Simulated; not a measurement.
# Al3Ni2Tb3, r2SCAN: a self-consistent calculation at fixed positions

Program: an electronic-structure code (development build), plane waves with its own PAW datasets. The cell is a crystal's, with a point defect. It was generated, and needn't be a real material.

## Input

Lengths are in Å, energies in eV and positions fractional. Keys for the starting density, mixing and convergence are left out.

```yaml
crystal:
  lattice:
    - [6.561436, 0.004904, 0.085854]
    - [-3.276471, 5.921089, -0.024596]
    - [0.049463, 0.012195, 3.844326]
  atoms:
    - { symbol: Al, position: [0.264892, 0.002714, 0.982003] }
    - { symbol: Al, position: [0.769017, 0.750756, 0.970263] }
    - { symbol: Al, position: [0.003203, 0.231554, 0.986511] }
    - { symbol: Ni, position: [0.330794, 0.650174, 0.988941] }
    - { symbol: Ni, position: [0.667408, 0.327139, 0.013507] }
    - { symbol: Tb, position: [0.538434, 0.003402, 0.480718] }
    - { symbol: Tb, position: [0.440496, 0.433362, 0.526387] }
    - { symbol: Tb, position: [0.01578, 0.570171, 0.499212] }
kpoints:
  mp_grid: { grid: [3, 3, 5], shift: [0.5, 0.0, 0.0] }
magnetization:
  spin_polarized: false
scf:
  occupations: { method: gaussian, width: 0.024 }
  lower_state_search: standard
hamiltonian:
  pseudopotentials: { kind: paw }
  xc: r2scan
basis:
  ecutwfc: 500
```

## Result

- Free energy: -43166.9546 eV per cell, -5395.8693 eV per atom (its zero depends on the PAW datasets)
- Energy extrapolated to zero smearing: -43166.9532 eV per cell
- Valence electrons: 102
- k-points at the start of the run: 23
- Spin: not polarised

Electrons near each atom are the smooth valence density's integral over a sphere (radii in Å: Al 1.40, Ni 1.38, Tb 1.40). The spheres may overlap, only waves up to 11 Å⁻¹ are summed, and the values aren't ionic charges.

| Atom | Electrons |
|---|---|
| Al 1 | 2.36 |
| Al 2 | 2.14 |
| Al 3 | 2.13 |
| Ni 4 | 17.93 |
| Ni 5 | 17.93 |
| Tb 6 | 17.06 |
| Tb 7 | 17.05 |
| Tb 8 | 17.00 |

Long-wave Fourier components of the smooth valence density, as its integral over the cell times exp(-iG·r), in electrons:

| h k l | d, Å | Re | Im |
|---|---|---|---|
| 0 1 0 | 5.923 | -28.6 | -1.29 |
| 1 0 0 | 5.742 | -28.9 | -3.80 |
| 1 -1 0 | 5.736 | -28.7 | -1.84 |
| 0 0 1 | 3.843 | -7.17 | 0.77 |
| 1 1 0 | 3.385 | 13.7 | 19.5 |
| 1 -2 0 | 3.381 | 12.8 | 11.6 |
| 2 -1 0 | 3.280 | 15.3 | -12.6 |
| 0 1 1 | 3.233 | -5.35 | -4.35 |
| 1 0 1 | 3.233 | 0.54 | 2.26 |
| 1 -1 1 | 3.222 | -3.09 | 6.71 |
| 0 1 -1 | 3.215 | -3.12 | 2.08 |
| 1 -1 -1 | 3.164 | -0.25 | -1.01 |
| 1 0 -1 | 3.157 | -5.44 | 2.88 |
| 0 2 0 | 2.962 | 14.2 | -2.68 |

This state isn't known to be the ground state.
